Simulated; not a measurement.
# Co2VGa, r2SCAN: a self-consistent calculation at fixed positions

Program: an electronic-structure code (development build), plane waves with its own PAW datasets. The cell is strained, with displaced atoms. It was generated, and needn't be a real material.

## Input

Lengths are in Å, energies in eV and positions fractional. Keys for the starting density, mixing and convergence are left out.

```yaml
crystal:
  lattice:
    - [-0.004548, 2.865057, 2.85233]
    - [2.86151, 0.011434, 2.836348]
    - [2.85612, 2.843685, 0.016824]
  atoms:
    - { symbol: Co, position: [0.27042, 0.256549, 0.231257] }
    - { symbol: Co, position: [0.753644, 0.794584, 0.739433] }
    - { symbol: V, position: [0.49173, 0.475995, 0.518301] }
    - { symbol: Ga, position: [0.995848, 0.009539, 1.6e-05] }
kpoints:
  mp_grid: { grid: [5, 6, 6], shift: [0.5, 0.5, 0.0] }
magnetization:
  spin_polarized: false
scf:
  occupations: { method: methfessel_paxton, width: 0.0494 }
  lower_state_search: "off"
hamiltonian:
  pseudopotentials: { kind: paw }
  xc: r2scan
basis:
  ecutwfc: 500
```

## Result

- Free energy: -16970.8790 eV per cell, -4242.7198 eV per atom (its zero depends on the PAW datasets)
- Energy extrapolated to zero smearing: -16970.8791 eV per cell
- Valence electrons: 60
- k-points at the start of the run: 90
- Spin: not polarised

Electrons near each atom are the smooth valence density's integral over a sphere (radii in Å: Co 1.39, V 1.40, Ga 1.40). The spheres may overlap, only waves up to 11 Å⁻¹ are summed, and the values aren't ionic charges.

| Atom | Electrons |
|---|---|
| Co 1 | 17.12 |
| Co 2 | 17.14 |
| V 3 | 12.54 |
| Ga 4 | 12.66 |

Long-wave Fourier components of the smooth valence density, as the integral over the cell of the density times exp(-iG·r), in electrons:

| h k l | d, Å | Re | Im |
|---|---|---|---|
| 1 0 0 | 3.305 | -0.70 | -0.11 |
| 1 1 1 | 3.298 | -1.72 | -0.76 |
| 0 1 0 | 3.280 | 3.92 | -2.43 |
| 0 0 1 | 3.272 | 1.44 | 1.09 |
| 0 1 1 | 2.861 | -7.49 | 1.44 |
| 1 0 1 | 2.849 | -7.79 | -0.69 |
| 1 1 0 | 2.836 | -7.20 | 7.11 |
| 1 -1 0 | 2.022 | 31.5 | 1.66 |
| 2 1 1 | 2.021 | 31.4 | -3.47 |
| 1 1 2 | 2.015 | 31.7 | -1.39 |
| 1 2 1 | 2.014 | 30.4 | -4.97 |
| 1 0 -1 | 2.014 | 31.4 | -2.08 |
| 0 1 -1 | 1.998 | 30.7 | -3.71 |
| 1 -1 -1 | 1.726 | 4.76 | 0.44 |

This state isn't known to be the ground state. Spin polarisation was switched off, and a magnetic state may lie much lower.
